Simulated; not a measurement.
# TiSe2, a composed functional: a self-consistent calculation at fixed positions

Program: an electronic-structure code (development build), plane waves with its own PAW datasets. The cell is a known structure type with other elements put in, at an estimated volume. It was generated, and needn't be a real material.

## Input

Lengths are in Å, energies in eV and positions fractional. Keys for the starting density, mixing and convergence are left out.

```yaml
crystal:
  lattice:
    - [3.430377, 0.0, 0.0]
    - [-1.715188, 2.970796, 0.0]
    - [-1.715188, 0.990265, 6.257534]
  atoms:
    - { symbol: Ti, position: [0.3333, 0.6667, 0.0], spin: 1.0 }
    - { symbol: Se, position: [0.5763, 0.4237, 0.729] }
    - { symbol: Se, position: [0.7547, 0.2453, 0.264] }
kpoints:
  mp_grid: { grid: [4, 4, 2], shift: [0, 0, 0] }
magnetization:
  spin_polarized: true
scf:
  occupations: { method: fermi_dirac, width: 0.024 }
hamiltonian:
  pseudopotentials: { kind: paw }
  xc:
    exchange: pbe
    correlation: pbe
    exx: { coeff: 0.338, omega: 0.258 }
basis:
  ecutwfc: 420
```

## Result

The hybrid ran on the mesh above. Its free energy and density were then corrected to a 6×6×3 mesh, by adding the change that a PBE run showed between the two meshes.

- Free energy: -13444.2865 eV per cell, -4481.4288 eV per atom (its zero depends on the PAW datasets)
- Valence electrons: 44
- k-points at the start of the run: 14
- Spin: collinear, with every site's spin moment under 0.01 μB

Electrons near each atom are the smooth valence density's integral over a sphere (radii in Å: Ti 1.40, Se 1.40). The spheres may overlap, only waves up to 11 Å⁻¹ are summed, and the values aren't ionic charges.

| Atom | Electrons |
|---|---|
| Ti 1 | 10.88 |
| Se 2 | 15.05 |
| Se 3 | 15.08 |

Long-wave Fourier components of the smooth valence density, as its integral over the cell times exp(-iG·r), in electrons:

| h k l | d, Å | Re | Im |
|---|---|---|---|
| 0 0 1 | 6.258 | 7.16 | -0.06 |
| 0 0 2 | 3.129 | -14.5 | -0.96 |
| 0 1 0 | 2.934 | -12.8 | -9.60 |
| 1 0 0 | 2.934 | -12.8 | 9.60 |
| 1 -1 -1 | 2.934 | -12.8 | -9.61 |
| 0 1 1 | 2.832 | -7.93 | -2.08 |
| 1 0 -1 | 2.832 | -7.93 | 2.08 |
| 1 -1 0 | 2.832 | -7.94 | -2.07 |
| 0 1 -1 | 2.510 | 3.11 | 15.3 |
| 1 0 1 | 2.510 | 3.11 | -15.3 |
| 1 -1 -2 | 2.510 | 3.09 | 15.3 |
| 0 1 2 | 2.330 | 5.00 | 19.8 |
| 1 0 -2 | 2.330 | 5.00 | -19.8 |
| 1 -1 1 | 2.330 | 5.00 | 19.8 |

This state isn't known to be the ground state.
